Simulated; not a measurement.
# NC3SiH7, BLYP: a self-consistent calculation at fixed positions

Program: an electronic-structure code (development build), plane waves with its own PAW datasets. The system is an isolated atom, molecule or cluster in a periodic box.

## Input

Lengths are in Å, energies in eV and positions fractional. Keys for the starting density, mixing and convergence are left out.

```yaml
crystal:
  lattice:
    - [9.735225, 0.0, 0.0]
    - [0.0, 9.51547, 0.0]
    - [0.0, 0.0, 13.848352]
  atoms:
    - { symbol: "N", position: [0.414607868, 0.521764016, 0.634229501] }
    - { symbol: C, position: [0.4252445, 0.517076953, 0.524146387] }
    - { symbol: Si, position: [0.427164996, 0.50945763, 0.4276476] }
    - { symbol: C, position: [0.566884392, 0.472840312, 0.668342074] }
    - { symbol: C, position: [0.436844191, 0.501022069, 0.277837729] }
    - { symbol: H, position: [0.402251322, 0.621677063, 0.651599625] }
    - { symbol: H, position: [0.544357689, 0.488872978, 0.74004701] }
    - { symbol: H, position: [0.630217007, 0.561110121, 0.639462543] }
    - { symbol: H, position: [0.578022803, 0.378322937, 0.648114193] }
    - { symbol: H, position: [0.369782993, 0.580955066, 0.262496044] }
    - { symbol: H, position: [0.545696664, 0.528887267, 0.265771109] }
    - { symbol: H, position: [0.428886537, 0.387164263, 0.25995299] }
kpoints:
  mp_grid: { grid: [1, 1, 1], shift: [0.0, 0.0, 0.0] }
magnetization:
  spin_polarized: false
scf:
  occupations: { method: fermi_dirac }
  lower_state_search: "off"
hamiltonian:
  pseudopotentials: { kind: paw }
  xc: blyp
basis:
  ecutwfc: 420
```

## Result

- Free energy: -1884.0698 eV per cell, -157.0058 eV per atom (its zero depends on the PAW datasets)
- Energy extrapolated to zero smearing: -1884.0697 eV per cell
- Valence electrons: 28
- k-points at the start of the run: 1
- Spin: not polarised

Electrons near each atom are the smooth valence density's integral over a sphere (radii in Å: N 1.02, C 1.06, Si 1.40, H 0.66). The spheres may overlap, only waves up to 11 Å⁻¹ are summed, and the values aren't ionic charges.

| Atom | Electrons |
|---|---|
| N 1 | 5.22 |
| C 2 | 4.36 |
| Si 3 | 4.71 |
| C 4 | 4.65 |
| C 5 | 4.36 |
| H 6 | 1.03 |
| H 7 | 0.97 |
| H 8 | 0.85 |
| H 9 | 1.08 |
| H 10 | 0.95 |
| H 11 | 0.85 |
| H 12 | 0.83 |

Long-wave Fourier components of the smooth valence density, as its integral over the cell times exp(-iG·r), in electrons:

| h k l | d, Å | Re | Im |
|---|---|---|---|
| 0 0 1 | 13.848 | -15.3 | 2.75 |
| 1 0 0 | 9.735 | -23.2 | -5.75 |
| 0 1 0 | 9.515 | -25.4 | 0.88 |
| 1 0 1 | 7.964 | 9.86 | 1.68 |
| 1 0 -1 | 7.964 | 15.3 | 6.02 |
| 0 1 1 | 7.843 | 13.9 | -3.45 |
| 0 1 -1 | 7.843 | 13.9 | 1.66 |
| 0 0 2 | 6.924 | -4.40 | -7.49 |
| 1 1 0 | 6.805 | 22.3 | 4.67 |
| 1 -1 0 | 6.805 | 19.9 | 5.78 |
| 1 1 1 | 6.107 | -9.85 | -0.14 |
| 1 1 -1 | 6.107 | -14.5 | -5.60 |
| 1 -1 1 | 6.107 | -8.27 | -2.92 |
| 1 -1 -1 | 6.107 | -13.0 | -5.54 |

This state isn't known to be the ground state.
